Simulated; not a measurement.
# BrBi2O4Yb, PBE: a self-consistent calculation at fixed positions

Program: an electronic-structure code (development build), plane waves with its own PAW datasets. The cell is strained, with displaced atoms. It was generated, and needn't be a real material.

## Input

Lengths are in Å, energies in eV and positions fractional. Keys for the starting density, mixing and convergence are left out.

```yaml
crystal:
  lattice:
    - [4.01112, 0.003165, 0.065494]
    - [0.003165, 3.776856, -0.071238]
    - [0.15536, -0.168984, 9.109937]
  atoms:
    - { symbol: Br, position: [0.016101, 0.05885, 0.517675] }
    - { symbol: Bi, position: [0.463367, 0.491515, 0.752333] }
    - { symbol: Bi, position: [0.509442, 0.556347, 0.285711] }
    - { symbol: O, position: [0.569229, 0.981845, 0.839332] }
    - { symbol: O, position: [0.991336, 0.529286, 0.83313] }
    - { symbol: O, position: [0.499466, 0.961378, 0.147125] }
    - { symbol: O, position: [0.009732, 0.580471, 0.167557] }
    - { symbol: Yb, position: [0.995625, 0.046111, 0.004893] }
kpoints:
  mp_grid: { grid: [5, 5, 2], shift: [0.5, 0.0, 0.0] }
magnetization:
  spin_polarized: false
scf:
  occupations: { method: fermi_dirac }
  lower_state_search: "off"
hamiltonian:
  pseudopotentials: { kind: paw }
  xc: pbe
basis:
  ecutwfc: 420
```

## Result

- Free energy: -43643.2374 eV per cell, -5455.4047 eV per atom (its zero depends on the PAW datasets)
- Energy extrapolated to zero smearing: -43643.1010 eV per cell
- Valence electrons: 85
- k-points at the start of the run: 26
- Spin: not polarised

Electrons near each atom are the smooth valence density's integral over a sphere (radii in Å: Br 1.40, Bi 1.40, O 0.95, Yb 1.40). The spheres may overlap, only waves up to 11 Å⁻¹ are summed, and the values aren't ionic charges.

| Atom | Electrons |
|---|---|
| Br 1 | 6.06 |
| Bi 2 | 13.06 |
| Bi 3 | 12.78 |
| O 4 | 5.75 |
| O 5 | 5.74 |
| O 6 | 5.70 |
| O 7 | 5.65 |
| Yb 8 | 21.98 |

Long-wave Fourier components of the smooth valence density, as its integral over the cell times exp(-iG·r), in electrons:

| h k l | d, Å | Re | Im |
|---|---|---|---|
| 0 0 1 | 9.101 | 25.9 | 0.62 |
| 0 0 2 | 4.551 | -5.44 | 2.36 |
| 1 0 0 | 4.009 | 4.00 | 0.54 |
| 0 1 0 | 3.775 | 3.41 | 1.24 |
| 1 0 1 | 3.715 | 16.3 | 1.85 |
| 1 0 -1 | 3.625 | 15.4 | 1.85 |
| 0 1 -1 | 3.534 | 11.2 | -0.74 |
| 0 1 1 | 3.442 | 21.6 | -2.80 |
| 1 0 2 | 3.059 | 30.4 | -3.92 |
| 0 0 3 | 3.034 | 0.43 | -3.43 |
| 0 1 -2 | 2.960 | 33.4 | -4.08 |
| 1 0 -2 | 2.960 | 34.2 | 5.17 |
| 0 1 2 | 2.853 | 32.5 | -14.6 |
| 1 1 0 | 2.752 | 14.5 | -2.79 |

This state isn't known to be the ground state.
